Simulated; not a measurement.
# Sr2H2Br2Ca3Lu3, PBE: a self-consistent calculation at fixed positions

Program: an electronic-structure code (development build), plane waves with its own PAW datasets. The cell is a stack of two films. It was generated, and needn't be a real material.

## Input

Lengths are in Å, energies in eV and positions fractional. Keys for the starting density, mixing and convergence are left out.

```yaml
crystal:
  lattice:
    - [3.836894, 0.050735, -0.024531]
    - [-0.050735, -4.085857, -0.020034]
    - [-0.121923, 0.099573, 19.510412]
  atoms:
    - { symbol: Sr, position: [0.894132, 0.005054, 0.324615] }
    - { symbol: Sr, position: [0.455884, 0.49885, 0.140257] }
    - { symbol: H, position: [0.412266, 0.026256, 0.234192] }
    - { symbol: H, position: [0.885584, 0.497531, 0.231695] }
    - { symbol: Br, position: [0.917761, 0.025186, 0.096102] }
    - { symbol: Br, position: [0.424867, 0.518043, 0.364676] }
    - { symbol: Ca, position: [0.978725, 0.098144, 0.59612] }
    - { symbol: Ca, position: [0.015188, 0.157774, 0.764853] }
    - { symbol: Ca, position: [0.007929, 0.120534, 0.923367] }
    - { symbol: Lu, position: [0.441574, 0.644503, 0.504812] }
    - { symbol: Lu, position: [0.507086, 0.607525, 0.671834] }
    - { symbol: Lu, position: [0.458855, 0.639987, 0.848934] }
kpoints:
  mp_grid: { grid: [5, 5, 1], shift: [0.5, 0.5, 0.5] }
magnetization:
  spin_polarized: false
scf:
  occupations: { method: fermi_dirac }
  lower_state_search: "off"
hamiltonian:
  pseudopotentials: { kind: paw }
  xc: pbe
basis:
  ecutwfc: 420
```

## Result

- Free energy: -62336.9740 eV per cell, -5194.7478 eV per atom (its zero depends on the PAW datasets)
- Energy extrapolated to zero smearing: -62336.8398 eV per cell
- Valence electrons: 141
- k-points at the start of the run: 13
- Spin: not polarised

Electrons near each atom are the smooth valence density's integral over a sphere (radii in Å: Sr 1.40, H 0.66, Br 1.40, Ca 1.40, Lu 1.40). The spheres may overlap, only waves up to 11 Å⁻¹ are summed, and the values aren't ionic charges.

| Atom | Electrons |
|---|---|
| Sr 1 | 8.11 |
| Sr 2 | 8.09 |
| H 3 | 0.61 |
| H 4 | 0.62 |
| Br 5 | 6.22 |
| Br 6 | 6.27 |
| Ca 7 | 8.68 |
| Ca 8 | 8.68 |
| Ca 9 | 8.57 |
| Lu 10 | 22.80 |
| Lu 11 | 22.95 |
| Lu 12 | 22.97 |

Long-wave Fourier components of the smooth valence density, as its integral over the cell times exp(-iG·r), in electrons:

| h k l | d, Å | Re | Im |
|---|---|---|---|
| 0 0 1 | 19.509 | -17.3 | 35.3 |
| 0 0 2 | 9.754 | -5.35 | 0.28 |
| 0 0 3 | 6.503 | -17.4 | 5.71 |
| 0 0 4 | 4.877 | -20.6 | -4.55 |
| 0 1 0 | 4.085 | -25.8 | 28.1 |
| 0 1 -1 | 4.006 | 25.7 | 0.21 |
| 0 1 1 | 3.990 | -2.20 | -29.6 |
| 0 0 5 | 3.902 | -33.6 | -8.76 |
| 1 0 0 | 3.836 | -37.3 | -8.69 |
| 0 1 -2 | 3.781 | 4.08 | 1.22 |
| 1 0 -1 | 3.773 | 11.1 | 21.0 |
| 1 0 1 | 3.755 | 22.3 | -15.5 |
| 0 1 2 | 3.754 | -1.69 | 9.11 |
| 1 0 -2 | 3.585 | -6.65 | -8.23 |

This state isn't known to be the ground state.
